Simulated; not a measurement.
# Bi4Se3, a composed functional: a self-consistent calculation at fixed positions

Program: an electronic-structure code (development build), plane waves with its own PAW datasets. The cell is a known structure type with other elements put in, then strained and with its atoms displaced. It was generated, and needn't be a real material.

## Input

Lengths are in Å, energies in eV and positions fractional. Keys for the starting density, mixing and convergence are left out.

```yaml
crystal:
  lattice:
    - [2.136824, 3.760137, -0.009056]
    - [-2.253583, 3.827547, 0.060872]
    - [-0.181199, -2.43506, 13.71435]
  atoms:
    - { symbol: Bi, position: [0.146965, 0.145103, 0.422943] }
    - { symbol: Bi, position: [0.853409, 0.849675, 0.57487] }
    - { symbol: Bi, position: [0.278812, 0.283826, 0.863468] }
    - { symbol: Bi, position: [0.714845, 0.71878, 0.140114] }
    - { symbol: Se, position: [0.992876, 0.003353, 0.004438] }
    - { symbol: Se, position: [0.425725, 0.428635, 0.277096] }
    - { symbol: Se, position: [0.572104, 0.580928, 0.726335] }
kpoints:
  mp_grid: { grid: [3, 3, 1], shift: [0, 0, 0] }
magnetization:
  spin_polarized: false
scf:
  occupations: { method: fermi_dirac, width: 0.1286 }
hamiltonian:
  pseudopotentials: { kind: paw }
  xc:
    exchange: hjs_pbesol
    correlation: pbesol
    exx: { coeff: 0.232, omega: 0.175 }
basis:
  ecutwfc: 420
```

## Result

The hybrid ran on the mesh above. Its free energy and density were then corrected to a 5×5×2 mesh, by adding the change that a PBEsol run showed between the two meshes.

- Free energy: -65441.2440 eV per cell, -9348.7491 eV per atom (its zero depends on the PAW datasets)
- Valence electrons: 108
- k-points at the start of the run: 5
- Spin: not polarised

Electrons near each atom are the smooth valence density's integral over a sphere (radii in Å: Bi 1.40, Se 1.40). The spheres may overlap, only waves up to 11 Å⁻¹ are summed, and the values aren't ionic charges.

| Atom | Electrons |
|---|---|
| Bi 1 | 12.69 |
| Bi 2 | 12.68 |
| Bi 3 | 12.55 |
| Bi 4 | 12.55 |
| Se 5 | 14.85 |
| Se 6 | 14.79 |
| Se 7 | 14.77 |

Long-wave Fourier components of the smooth valence density, as its integral over the cell times exp(-iG·r), in electrons:

| h k l | d, Å | Re | Im |
|---|---|---|---|
| 0 0 1 | 13.726 | 3.60 | -0.77 |
| 0 0 2 | 6.863 | -2.53 | 0.08 |
| 0 0 3 | 4.575 | 3.70 | -0.94 |
| 0 1 0 | 3.844 | -1.80 | 0.63 |
| 1 1 -1 | 3.772 | -1.91 | 0.89 |
| 0 1 -1 | 3.760 | 6.95 | -0.28 |
| 1 1 0 | 3.738 | 3.97 | -0.33 |
| 1 0 0 | 3.726 | -1.92 | 0.31 |
| 1 0 -1 | 3.701 | 6.52 | 0.65 |
| 0 1 1 | 3.646 | -0.90 | -0.90 |
| 1 1 -2 | 3.544 | -2.94 | 1.27 |
| 1 0 1 | 3.499 | -0.39 | 0.24 |
| 1 1 1 | 3.462 | 8.91 | -0.70 |
| 0 1 -2 | 3.442 | 6.18 | 0.02 |

This state isn't known to be the ground state.
